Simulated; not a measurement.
# CrF6K2, r2SCAN: a self-consistent calculation at fixed positions

Program: an electronic-structure code (development build), plane waves with its own PAW datasets. The cell is a crystal's, with a point defect. It was generated, and needn't be a real material.

## Input

Lengths are in Å, energies in eV and positions fractional. Keys for the starting density, mixing and convergence are left out.

```yaml
crystal:
  lattice:
    - [0.038788, 4.198727, 4.239134]
    - [4.20667, 0.026057, 4.251865]
    - [4.206766, 4.211555, 0.025961]
  atoms:
    - { symbol: Cr, position: [0.996713, 0.015752, 0.995565] }
    - { symbol: F, position: [0.776651, 0.232642, 0.215185] }
    - { symbol: F, position: [0.227083, 0.762761, 0.236634] }
    - { symbol: F, position: [0.234536, 0.758152, 0.775885] }
    - { symbol: F, position: [0.781134, 0.226552, 0.769611] }
    - { symbol: F, position: [0.231604, 0.231984, 0.772249] }
    - { symbol: F, position: [0.766465, 0.77392, 0.225699] }
    - { symbol: K, position: [0.255136, 0.252877, 0.259758] }
    - { symbol: K, position: [0.765866, 0.739777, 0.740362] }
kpoints:
  mp_grid: { grid: [4, 4, 4], shift: [0.5, 0.0, 0.0] }
magnetization:
  spin_polarized: false
scf:
  occupations: { method: fermi_dirac }
  lower_state_search: "off"
hamiltonian:
  pseudopotentials: { kind: paw }
  xc: r2scan
basis:
  ecutwfc: 500
```

## Result

- Free energy: -11333.6110 eV per cell, -1259.2901 eV per atom (its zero depends on the PAW datasets)
- Energy extrapolated to zero smearing: -11333.4238 eV per cell
- Valence electrons: 74
- k-points at the start of the run: 32
- Spin: not polarised

Electrons near each atom are the smooth valence density's integral over a sphere (radii in Å: Cr 1.40, F 0.96, K 1.40). The spheres may overlap, only waves up to 11 Å⁻¹ are summed, and the values aren't ionic charges.

| Atom | Electrons |
|---|---|
| Cr 1 | 14.16 |
| F 2 | 6.71 |
| F 3 | 6.67 |
| F 4 | 6.67 |
| F 5 | 6.70 |
| F 6 | 6.69 |
| F 7 | 6.67 |
| K 8 | 7.79 |
| K 9 | 7.79 |

Long-wave Fourier components of the smooth valence density, as its integral over the cell times exp(-iG·r), in electrons:

| h k l | d, Å | Re | Im |
|---|---|---|---|
| 1 1 1 | 4.889 | 17.3 | -0.55 |
| 0 0 1 | 4.849 | 16.1 | 0.35 |
| 0 1 0 | 4.849 | 14.9 | -0.95 |
| 1 0 0 | 4.829 | 17.0 | 0.03 |
| 1 1 0 | 4.232 | 10.8 | -0.12 |
| 1 0 1 | 4.192 | 11.0 | 1.99 |
| 0 1 1 | 4.187 | 11.1 | -1.72 |
| 1 2 1 | 2.990 | 8.55 | -1.60 |
| 2 1 1 | 2.983 | 8.90 | -1.12 |
| 1 1 2 | 2.976 | 9.03 | -0.82 |
| 0 1 -1 | 2.974 | 8.66 | -1.21 |
| 1 0 -1 | 2.963 | 8.94 | -0.12 |
| 1 -1 0 | 2.949 | 8.65 | 1.77 |
| 2 2 1 | 2.558 | 7.12 | -0.94 |

This state isn't known to be the ground state.
